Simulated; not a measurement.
# Si2SK2Pb2, HSE06: a self-consistent calculation at fixed positions

Program: an electronic-structure code (development build), plane waves with its own PAW datasets. The cell is a known structure type with other elements put in, at an estimated volume. It was generated, and needn't be a real material.

## Input

Lengths are in Å, energies in eV and positions fractional. Keys for the starting density, mixing and convergence are left out.

```yaml
crystal:
  lattice:
    - [2.896001, 5.016018, 0.0]
    - [-2.896001, 5.016018, 0.0]
    - [0.0, 0.0, 7.808402]
  atoms:
    - { symbol: Si, position: [0.0, 0.0, 0.28] }
    - { symbol: Si, position: [0.0, 0.0, 0.72] }
    - { symbol: S, position: [0.0, 0.0, 0.5] }
    - { symbol: K, position: [0.3333, 0.3334, 0.5] }
    - { symbol: K, position: [0.6667, 0.6666, 0.5] }
    - { symbol: Pb, position: [0.3333, 0.3334, 0.0] }
    - { symbol: Pb, position: [0.6667, 0.6666, 0.0] }
kpoints:
  mp_grid: { grid: [2, 2, 2], shift: [0, 0, 0] }
magnetization:
  spin_polarized: false
scf:
  occupations: { method: fermi_dirac, width: 0.072 }
hamiltonian:
  pseudopotentials: { kind: paw }
  xc: hse06
basis:
  ecutwfc: 420
```

## Result

The hybrid ran on the mesh above. Its free energy and density were then corrected to a 4×4×3 mesh, by adding the change that a PBE run showed between the two meshes.

- Free energy: -29065.5178 eV per cell, -4152.2168 eV per atom (its zero depends on the PAW datasets)
- Valence electrons: 60
- k-points at the start of the run: 6
- Spin: not polarised

Electrons near each atom are the smooth valence density's integral over a sphere (radii in Å: Si 1.40, S 1.32, K 1.40, Pb 1.40). The spheres may overlap, only waves up to 11 Å⁻¹ are summed, and the values aren't ionic charges.

| Atom | Electrons |
|---|---|
| Si 1 | 4.01 |
| Si 2 | 4.01 |
| S 3 | 6.40 |
| K 4 | 7.83 |
| K 5 | 7.83 |
| Pb 6 | 11.86 |
| Pb 7 | 11.86 |

Long-wave Fourier components of the smooth valence density, as its integral over the cell times exp(-iG·r), in electrons:

| h k l | d, Å | Re | Im |
|---|---|---|---|
| 0 0 1 | 7.808 | 2.83 | 0.00 |
| 0 1 0 | 5.016 | -8.01 | 0.00 |
| 1 1 0 | 5.016 | -7.99 | 0.00 |
| 1 0 0 | 5.016 | -7.99 | 0.00 |
| 0 1 1 | 4.220 | -8.33 | 0.00 |
| 0 1 -1 | 4.220 | -8.33 | 0.00 |
| 1 1 1 | 4.220 | -8.32 | 0.00 |
| 1 1 -1 | 4.220 | -8.32 | 0.00 |
| 1 0 1 | 4.220 | -8.32 | 0.00 |
| 1 0 -1 | 4.220 | -8.32 | 0.00 |
| 0 0 2 | 3.904 | 30.7 | 0.00 |
| 0 1 2 | 3.081 | -12.2 | 0.00 |
| 0 1 -2 | 3.081 | -12.2 | 0.00 |
| 1 1 2 | 3.081 | -12.2 | 0.00 |

This state isn't known to be the ground state.
